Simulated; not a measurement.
# K4Ag2As2P, PBE: a self-consistent calculation at fixed positions

Program: an electronic-structure code (development build), plane waves with its own PAW datasets. The cell is a crystal's, with a point defect. It was generated, and needn't be a real material.

## Input

Lengths are in Å, energies in eV and positions fractional. Keys for the starting density, mixing and convergence are left out.

```yaml
crystal:
  lattice:
    - [5.14335, 4.307222, 0.095991]
    - [5.112058, -4.269851, -0.015481]
    - [-0.051201, -0.084664, -6.301112]
  atoms:
    - { symbol: K, position: [0.67667, 0.958362, 0.727632] }
    - { symbol: K, position: [0.340107, 0.053784, 0.245929] }
    - { symbol: K, position: [0.98437, 0.674601, 0.304874] }
    - { symbol: K, position: [0.033623, 0.332979, 0.751015] }
    - { symbol: Ag, position: [0.494885, 0.512296, 0.978318] }
    - { symbol: Ag, position: [0.484894, 0.496414, 0.470552] }
    - { symbol: As, position: [0.231036, 0.765504, 0.742953] }
    - { symbol: As, position: [0.794225, 0.244436, 0.250049] }
    - { symbol: P, position: [0.581744, 0.693804, 0.257523] }
kpoints:
  mp_grid: { grid: [3, 3, 3], shift: [0.5, 0.0, 0.0] }
magnetization:
  spin_polarized: false
scf:
  occupations: { method: fermi_dirac, width: 0.0232 }
  lower_state_search: "off"
hamiltonian:
  pseudopotentials: { kind: paw }
  xc: pbe
basis:
  ecutwfc: 420
```

## Result

- Free energy: -31799.7186 eV per cell, -3533.3021 eV per atom (its zero depends on the PAW datasets)
- Energy extrapolated to zero smearing: -31799.7107 eV per cell
- Valence electrons: 109
- k-points at the start of the run: 14
- Spin: not polarised

Electrons near each atom are the smooth valence density's integral over a sphere (radii in Å: K 1.40, Ag 1.40, As 1.40, P 1.39). The spheres may overlap, only waves up to 11 Å⁻¹ are summed, and the values aren't ionic charges.

| Atom | Electrons |
|---|---|
| K 1 | 7.82 |
| K 2 | 7.90 |
| K 3 | 7.92 |
| K 4 | 7.83 |
| Ag 5 | 18.13 |
| Ag 6 | 18.28 |
| As 7 | 13.87 |
| As 8 | 13.78 |
| P 9 | 5.03 |

Long-wave Fourier components of the smooth valence density, as its integral over the cell times exp(-iG·r), in electrons:

| h k l | d, Å | Re | Im |
|---|---|---|---|
| 1 0 0 | 6.601 | -25.2 | -1.02 |
| 0 1 0 | 6.556 | -26.8 | 4.54 |
| 0 0 1 | 6.299 | -4.04 | -4.51 |
| 1 1 0 | 5.127 | 38.8 | -3.58 |
| 1 0 -1 | 4.628 | -18.5 | -2.39 |
| 0 1 1 | 4.565 | -14.4 | 0.80 |
| 0 1 -1 | 4.519 | 14.7 | -3.78 |
| 1 0 1 | 4.489 | 14.3 | 2.79 |
| 1 -1 0 | 4.287 | 2.08 | 6.16 |
| 1 1 -1 | 4.008 | 5.73 | -4.82 |
| 1 1 1 | 3.946 | -3.16 | -4.71 |
| 1 -1 -1 | 3.588 | 15.6 | 3.90 |
| 1 -1 1 | 3.502 | -12.8 | -0.91 |
| 2 0 0 | 3.300 | 13.0 | 4.02 |

This state isn't known to be the ground state.
